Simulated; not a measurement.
# ErS2Tl, PBE: a self-consistent calculation at fixed positions

Program: an electronic-structure code (development build), plane waves with its own PAW datasets. The cell is strained, with displaced atoms. It was generated, and needn't be a real material.

## Input

Lengths are in Å, energies in eV and positions fractional. Keys for the starting density, mixing and convergence are left out.

```yaml
crystal:
  lattice:
    - [1.967957, 3.442684, 0.008607]
    - [-1.995217, 3.458423, 0.026892]
    - [-2.020715, 1.196816, 7.529946]
  atoms:
    - { symbol: Er, position: [0.009633, 0.995396, 0.983044] }
    - { symbol: S, position: [0.269623, 0.460563, 0.786867] }
    - { symbol: S, position: [0.739732, 0.508226, 0.216262] }
    - { symbol: Tl, position: [0.495398, 0.017018, 0.498755] }
kpoints:
  mp_grid: { grid: [5, 6, 3], shift: [0.5, 0.5, 0.5] }
magnetization:
  spin_polarized: false
scf:
  occupations: { method: fermi_dirac }
  lower_state_search: "off"
hamiltonian:
  pseudopotentials: { kind: paw }
  xc: pbe
basis:
  ecutwfc: 420
```

## Result

- Free energy: -25339.4297 eV per cell, -6334.8574 eV per atom (its zero depends on the PAW datasets)
- Energy extrapolated to zero smearing: -25339.1379 eV per cell
- Valence electrons: 47
- k-points at the start of the run: 45
- Spin: not polarised

Electrons near each atom are the smooth valence density's integral over a sphere (radii in Å: Er 1.40, S 1.32, Tl 1.40). The spheres may overlap, only waves up to 11 Å⁻¹ are summed, and the values aren't ionic charges.

| Atom | Electrons |
|---|---|
| Er 1 | 19.92 |
| S 2 | 5.35 |
| S 3 | 5.24 |
| Tl 4 | 11.16 |

Long-wave Fourier components of the smooth valence density, as its integral over the cell times exp(-iG·r), in electrons:

| h k l | d, Å | Re | Im |
|---|---|---|---|
| 0 0 1 | 7.514 | 10.9 | 2.01 |
| 0 0 2 | 3.757 | 17.9 | 3.74 |
| 0 1 1 | 3.415 | 7.21 | 2.81 |
| 1 1 0 | 3.405 | 7.42 | 0.10 |
| 1 0 0 | 3.385 | 7.13 | -1.17 |
| 1 1 1 | 3.309 | 16.8 | 0.26 |
| 0 1 0 | 3.285 | 16.8 | -0.96 |
| 1 0 -1 | 3.280 | 16.6 | -2.28 |
| 0 1 2 | 2.959 | 25.7 | 3.20 |
| 1 1 -1 | 2.929 | 25.8 | -2.14 |
| 1 0 1 | 2.923 | 25.8 | 0.69 |
| 1 1 2 | 2.754 | 5.46 | 2.77 |
| 1 0 -2 | 2.731 | 5.33 | -3.75 |
| 0 1 -1 | 2.722 | 5.75 | -0.52 |

This state isn't known to be the ground state.
